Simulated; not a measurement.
# NdRh3B2, a composed functional: a self-consistent calculation at fixed positions

Program: an electronic-structure code (development build), plane waves with its own PAW datasets. The cell is strained, with displaced atoms. It was generated, and needn't be a real material.

## Input

Lengths are in Å, energies in eV and positions fractional. Keys for the starting density, mixing and convergence are left out.

```yaml
crystal:
  lattice:
    - [5.306266, -0.00279, -0.043167]
    - [-2.655549, 4.64678, 0.078336]
    - [-0.024626, 0.037385, 3.017023]
  atoms:
    - { symbol: Nd, position: [0.998845, 0.011078, 0.981818] }
    - { symbol: Rh, position: [0.48238, 0.029687, 0.449626] }
    - { symbol: Rh, position: [0.502071, 0.480699, 0.521473] }
    - { symbol: Rh, position: [0.048093, 0.526105, 0.450584] }
    - { symbol: B, position: [0.349737, 0.646578, 0.964284] }
    - { symbol: B, position: [0.667052, 0.322848, 0.010607] }
kpoints:
  mp_grid: { grid: [4, 4, 6], shift: [0.5, 0.0, 0.0] }
magnetization:
  spin_polarized: false
scf:
  occupations: { method: fermi_dirac, width: 0.0136 }
  lower_state_search: "off"
hamiltonian:
  pseudopotentials: { kind: paw }
  xc:
    exchange: { pbe: { weight: 1.0, kappa: 0.465, mu: 0.2266 } }
    correlation: { pbe: { weight: 1.0, beta: 0.0772 } }
basis:
  ecutwfc: 420
```

## Result

- Free energy: -26812.0818 eV per cell, -4468.6803 eV per atom (its zero depends on the PAW datasets)
- Energy extrapolated to zero smearing: -26812.0744 eV per cell
- Valence electrons: 71
- k-points at the start of the run: 48
- Spin: not polarised

Electrons near each atom are the smooth valence density's integral over a sphere (radii in Å: Nd 1.40, Rh 1.40, B 1.15). The spheres may overlap, only waves up to 11 Å⁻¹ are summed, and the values aren't ionic charges.

| Atom | Electrons |
|---|---|
| Nd 1 | 11.78 |
| Rh 2 | 16.96 |
| Rh 3 | 17.04 |
| Rh 4 | 16.85 |
| B 5 | 3.30 |
| B 6 | 3.41 |

Long-wave Fourier components of the smooth valence density, as its integral over the cell times exp(-iG·r), in electrons:

| h k l | d, Å | Re | Im |
|---|---|---|---|
| 0 1 0 | 4.644 | -6.21 | -2.92 |
| 1 -1 0 | 4.609 | -5.20 | -2.97 |
| 1 0 0 | 4.606 | -6.84 | -5.29 |
| 0 0 1 | 3.016 | -21.8 | -4.24 |
| 1 -2 0 | 2.675 | -0.67 | -1.61 |
| 1 1 0 | 2.673 | -0.98 | 5.94 |
| 2 -1 0 | 2.653 | -1.82 | 9.31 |
| 0 1 1 | 2.558 | 13.0 | -0.02 |
| 1 -1 -1 | 2.555 | 12.8 | -4.30 |
| 1 0 -1 | 2.525 | 14.1 | 4.11 |
| 1 0 1 | 2.521 | 12.3 | 2.92 |
| 0 1 -1 | 2.502 | 12.9 | 1.62 |
| 1 -1 1 | 2.494 | 11.2 | 10.1 |
| 0 2 0 | 2.322 | 26.9 | -4.51 |

This state isn't known to be the ground state.
